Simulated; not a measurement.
# Li2PbCdMnSb2O6, r2SCAN: a self-consistent calculation at fixed positions

Program: an electronic-structure code (development build), plane waves with its own PAW datasets. The cell is a stack of two films. It was generated, and needn't be a real material.

## Input

Lengths are in Å, energies in eV and positions fractional. Keys for the starting density, mixing and convergence are left out.

```yaml
crystal:
  lattice:
    - [4.999281, 0.022843, 0.023565]
    - [0.021606, 4.748549, -0.00805]
    - [0.042007, -0.015172, 8.912733]
  atoms:
    - { symbol: Li, position: [0.47901, 0.922486, 0.113431] }
    - { symbol: Pb, position: [0.9632, 0.922271, 0.274122] }
    - { symbol: Cd, position: [0.036875, 0.442475, 0.0844] }
    - { symbol: Li, position: [0.521359, 0.463039, 0.267686] }
    - { symbol: Mn, position: [0.558552, 0.166958, 0.845489] }
    - { symbol: Sb, position: [0.524986, 0.704428, 0.520763] }
    - { symbol: Sb, position: [0.063312, 0.714985, 0.693515] }
    - { symbol: O, position: [0.861629, 0.411803, 0.546826] }
    - { symbol: O, position: [0.900717, 0.430251, 0.855986] }
    - { symbol: O, position: [0.315942, 0.41152, 0.675907] }
    - { symbol: O, position: [0.139107, 0.892923, 0.862434] }
    - { symbol: O, position: [0.695954, 0.901642, 0.655258] }
    - { symbol: O, position: [0.199582, 0.92051, 0.538024] }
kpoints:
  mp_grid: { grid: [4, 4, 2], shift: [0.0, 0.0, 0.5] }
magnetization:
  spin_polarized: false
scf:
  occupations: { method: gaussian, width: 0.0165 }
  lower_state_search: "off"
hamiltonian:
  pseudopotentials: { kind: paw }
  xc: r2scan
basis:
  ecutwfc: 500
```

## Result

- Free energy: -40901.3133 eV per cell, -3146.2549 eV per atom (its zero depends on the PAW datasets)
- Energy extrapolated to zero smearing: -40901.3123 eV per cell
- Valence electrons: 121
- k-points at the start of the run: 16
- Spin: not polarised

Electrons near each atom are the smooth valence density's integral over a sphere (radii in Å: Li 1.40, Pb 1.40, Cd 1.40, Mn 1.40, Sb 1.40, O 0.95). The spheres may overlap, only waves up to 11 Å⁻¹ are summed, and the values aren't ionic charges.

| Atom | Electrons |
|---|---|
| Li 1 | 2.58 |
| Pb 2 | 11.99 |
| Cd 3 | 18.74 |
| Li 4 | 2.64 |
| Mn 5 | 13.85 |
| Sb 6 | 13.99 |
| Sb 7 | 14.41 |
| O 8 | 5.57 |
| O 9 | 5.61 |
| O 10 | 5.71 |
| O 11 | 5.76 |
| O 12 | 5.92 |
| O 13 | 5.89 |

Long-wave Fourier components of the smooth valence density, as its integral over the cell times exp(-iG·r), in electrons:

| h k l | d, Å | Re | Im |
|---|---|---|---|
| 0 0 1 | 8.912 | -4.12 | 22.0 |
| 1 0 0 | 4.999 | 19.0 | -1.44 |
| 0 1 0 | 4.748 | -6.95 | 11.9 |
| 0 0 2 | 4.456 | -3.77 | -15.7 |
| 1 0 1 | 4.378 | 15.2 | -13.3 |
| 1 0 -1 | 4.343 | 12.0 | 9.29 |
| 0 1 -1 | 4.197 | -4.76 | -25.1 |
| 0 1 1 | 4.185 | -7.17 | -23.1 |
| 1 1 0 | 3.459 | -5.92 | 7.58 |
| 1 -1 0 | 3.427 | -18.8 | -4.69 |
| 1 0 2 | 3.342 | -15.0 | -14.8 |
| 1 0 -2 | 3.311 | 0.87 | 12.7 |
| 0 1 -2 | 3.255 | -23.8 | -18.1 |
| 0 1 2 | 3.244 | -1.17 | 18.0 |

This state isn't known to be the ground state.
